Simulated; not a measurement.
# Os8Yb4, PBE: a self-consistent calculation at fixed positions

Program: an electronic-structure code (development build), plane waves with its own PAW datasets. The cell is a slab in vacuum. It was generated, and needn't be a real material.

## Input

Lengths are in Å, energies in eV and positions fractional. Keys for the starting density, mixing and convergence are left out.

```yaml
crystal:
  lattice:
    - [5.442161, 0.0, 0.0]
    - [-2.724327, -4.713654, 0.0]
    - [0.0, 0.0, 17.142927]
  atoms:
    - { symbol: Os, position: [0.67868, 0.841439, 0.473458] }
    - { symbol: Os, position: [0.849676, 0.172248, 0.214782] }
    - { symbol: Os, position: [0.172301, 0.337236, 0.471766] }
    - { symbol: Os, position: [0.340927, 0.164183, 0.207212] }
    - { symbol: Os, position: [0.170454, 0.848171, 0.469487] }
    - { symbol: Os, position: [0.844837, 0.673697, 0.207584] }
    - { symbol: Yb, position: [0.677085, 0.34649, 0.372011] }
    - { symbol: Yb, position: [0.330277, 0.67259, 0.103246] }
    - { symbol: Yb, position: [0.657386, 0.320883, 0.045459] }
    - { symbol: Yb, position: [0.339927, 0.671939, 0.309665] }
    - { symbol: Os, position: [0.003433, 0.006438, 0.339757] }
    - { symbol: Os, position: [0.995871, 0.005683, 0.079842] }
kpoints:
  mp_grid: { grid: [4, 4, 1], shift: [0.0, 0.0, 0.0] }
magnetization:
  spin_polarized: false
scf:
  occupations: { method: fermi_dirac }
  lower_state_search: "off"
hamiltonian:
  pseudopotentials: { kind: paw }
  xc: pbe
basis:
  ecutwfc: 420
```

## Result

- Free energy: -146249.2843 eV per cell, -12187.4404 eV per atom (its zero depends on the PAW datasets)
- Energy extrapolated to zero smearing: -146248.8368 eV per cell
- Valence electrons: 224
- k-points at the start of the run: 10
- Spin: not polarised

Electrons near each atom are the smooth valence density's integral over a sphere (radii in Å: Os 1.40, Yb 1.40). The spheres may overlap, only waves up to 11 Å⁻¹ are summed, and the values aren't ionic charges.

| Atom | Electrons |
|---|---|
| Os 1 | 14.60 |
| Os 2 | 14.80 |
| Os 3 | 14.61 |
| Os 4 | 14.77 |
| Os 5 | 14.63 |
| Os 6 | 14.77 |
| Yb 7 | 22.05 |
| Yb 8 | 22.04 |
| Yb 9 | 22.04 |
| Yb 10 | 22.07 |
| Os 11 | 14.79 |
| Os 12 | 14.66 |

Long-wave Fourier components of the smooth valence density, as its integral over the cell times exp(-iG·r), in electrons:

| h k l | d, Å | Re | Im |
|---|---|---|---|
| 0 0 1 | 17.143 | -12.8 | -135 |
| 0 0 2 | 8.572 | 11.9 | -1.21 |
| 0 0 3 | 5.714 | -7.38 | -47.1 |
| 1 -1 0 | 4.715 | -2.45 | -0.25 |
| 0 1 0 | 4.714 | 0.28 | -0.76 |
| 1 0 0 | 4.712 | -1.13 | -0.49 |
| 1 -1 1 | 4.546 | -8.70 | -7.53 |
| 1 -1 -1 | 4.546 | -9.84 | -12.4 |
| 0 1 1 | 4.545 | -4.79 | -9.34 |
| 0 1 -1 | 4.545 | -6.73 | -11.3 |
| 1 0 1 | 4.543 | -9.56 | 8.85 |
| 1 0 -1 | 4.543 | -7.11 | 8.40 |
| 0 0 4 | 4.286 | 6.45 | -15.2 |
| 1 -1 2 | 4.131 | 2.72 | -3.97 |

This state isn't known to be the ground state.
